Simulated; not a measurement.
# Li2PbSeS4, PBE: a self-consistent calculation at fixed positions

Program: an electronic-structure code (development build), plane waves with its own PAW datasets. The cell is a known structure type with other elements put in, at an estimated volume. It was generated, and needn't be a real material.

## Input

Lengths are in Å, energies in eV and positions fractional. Keys for the starting density, mixing and convergence are left out.

```yaml
crystal:
  lattice:
    - [-3.304438, 3.304438, 3.954658]
    - [3.304438, -3.304438, 3.954658]
    - [3.304438, 3.304438, -3.954658]
  atoms:
    - { symbol: Li, position: [0.75, 0.25, 0.5] }
    - { symbol: Li, position: [0.25, 0.75, 0.5] }
    - { symbol: Pb, position: [0.5, 0.5, 0.0] }
    - { symbol: Se, position: [0.0, 0.0, 0.0] }
    - { symbol: S, position: [0.34781, 0.34781, 0.38182] }
    - { symbol: S, position: [0.65219, 0.03401, 0.0] }
    - { symbol: S, position: [0.96599, 0.96599, 0.61818] }
    - { symbol: S, position: [0.03401, 0.65219, 0.0] }
kpoints:
  mp_grid: { grid: [4, 4, 4], shift: [0.0, 0.0, 0.0] }
magnetization:
  spin_polarized: false
scf:
  occupations: { method: tetrahedron }
  lower_state_search: "off"
hamiltonian:
  pseudopotentials: { kind: paw }
  xc: pbe
basis:
  ecutwfc: 420
```

## Result

- Free energy: -21395.4397 eV per cell, -2674.4300 eV per atom (its zero depends on the PAW datasets)
- Valence electrons: 60
- k-points at the start of the run: 13
- Spin: not polarised

Electrons near each atom are the smooth valence density's integral over a sphere (radii in Å: Li 1.40, Pb 1.40, Se 1.40, S 1.32). The spheres may overlap, only waves up to 11 Å⁻¹ are summed, and the values aren't ionic charges.

| Atom | Electrons |
|---|---|
| Li 1 | 2.72 |
| Li 2 | 2.72 |
| Pb 3 | 11.76 |
| Se 4 | 15.57 |
| S 5 | 5.41 |
| S 6 | 5.41 |
| S 7 | 5.41 |
| S 8 | 5.41 |

Long-wave Fourier components of the smooth valence density, as its integral over the cell times exp(-iG·r), in electrons:

| h k l | d, Å | Re | Im |
|---|---|---|---|
| 0 1 0 | 5.072 | 6.41 | 0.00 |
| 0 1 -1 | 5.072 | 6.41 | 0.00 |
| 1 0 0 | 5.072 | 6.41 | 0.00 |
| 1 0 -1 | 5.072 | 6.41 | 0.00 |
| 0 0 1 | 4.673 | 21.2 | 0.00 |
| 1 -1 0 | 4.673 | 21.2 | 0.00 |
| 1 1 -1 | 3.955 | 11.5 | 0.00 |
| 1 -1 1 | 3.304 | 14.2 | 0.00 |
| 1 -1 -1 | 3.304 | 14.2 | 0.00 |
| 0 2 -1 | 3.019 | 21.4 | -8.60 |
| 1 1 0 | 3.019 | 21.4 | 8.60 |
| 1 1 -2 | 3.019 | 21.4 | 8.60 |
| 2 0 -1 | 3.019 | 21.4 | -8.60 |
| 0 1 1 | 2.769 | 1.95 | 4.83 |

This state isn't known to be the ground state.
